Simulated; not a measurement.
# BaMg2Li2Si2B, PBE: a self-consistent calculation at fixed positions

Program: an electronic-structure code (development build), plane waves with its own PAW datasets. The cell is a crystal's, with a point defect. It was generated, and needn't be a real material.

## Input

Lengths are in Å, energies in eV and positions fractional. Keys for the starting density, mixing and convergence are left out.

```yaml
crystal:
  lattice:
    - [2.336961, 4.12687, 0.029073]
    - [-2.305026, 4.108433, 0.013022]
    - [-2.285223, 1.409429, 9.059709]
  atoms:
    - { symbol: Ba, position: [0.988809, 0.027038, 0.97555] }
    - { symbol: Mg, position: [0.854337, 0.241278, 0.570391] }
    - { symbol: Mg, position: [0.162046, 0.642899, 0.406131] }
    - { symbol: Li, position: [0.400572, 0.188314, 0.297244] }
    - { symbol: Li, position: [0.588972, 0.861254, 0.724888] }
    - { symbol: Si, position: [0.785348, 0.452487, 0.285392] }
    - { symbol: Si, position: [0.236418, 0.479325, 0.742903] }
    - { symbol: B, position: [0.382365, 0.17819, 0.550074] }
kpoints:
  mp_grid: { grid: [5, 5, 2], shift: [0.5, 0.5, 0.5] }
magnetization:
  spin_polarized: false
scf:
  occupations: { method: fermi_dirac }
  lower_state_search: "off"
hamiltonian:
  pseudopotentials: { kind: paw }
  xc: pbe
basis:
  ecutwfc: 420
```

## Result

- Free energy: -11631.8433 eV per cell, -1453.9804 eV per atom (its zero depends on the PAW datasets)
- Energy extrapolated to zero smearing: -11631.7867 eV per cell
- Valence electrons: 47
- k-points at the start of the run: 25
- Spin: not polarised

Electrons near each atom are the smooth valence density's integral over a sphere (radii in Å: Ba 1.40, Mg 1.40, Li 1.40, Si 1.40, B 1.15). The spheres may overlap, only waves up to 11 Å⁻¹ are summed, and the values aren't ionic charges.

| Atom | Electrons |
|---|---|
| Ba 1 | 7.35 |
| Mg 2 | 9.03 |
| Mg 3 | 9.22 |
| Li 4 | 2.85 |
| Li 5 | 3.27 |
| Si 6 | 3.10 |
| Si 7 | 3.08 |
| B 8 | 2.63 |

Long-wave Fourier components of the smooth valence density, as its integral over the cell times exp(-iG·r), in electrons:

| h k l | d, Å | Re | Im |
|---|---|---|---|
| 0 0 1 | 9.060 | -12.8 | 1.13 |
| 0 0 2 | 4.530 | 7.11 | 3.14 |
| 1 1 0 | 4.065 | 8.33 | 3.67 |
| 1 0 0 | 4.019 | 9.71 | -1.60 |
| 0 1 1 | 3.986 | 11.6 | 7.86 |
| 1 1 1 | 3.952 | 3.31 | -2.60 |
| 1 0 -1 | 3.876 | 3.91 | 1.75 |
| 0 1 0 | 3.865 | -0.21 | -5.48 |
| 1 1 -1 | 3.506 | -5.23 | -3.66 |
| 1 0 1 | 3.500 | -6.07 | 0.90 |
| 0 1 2 | 3.465 | -6.00 | -8.23 |
| 1 1 2 | 3.298 | 1.44 | -0.83 |
| 0 1 -1 | 3.239 | 3.03 | -1.10 |
| 1 0 -2 | 3.235 | -0.39 | -0.92 |

This state isn't known to be the ground state.
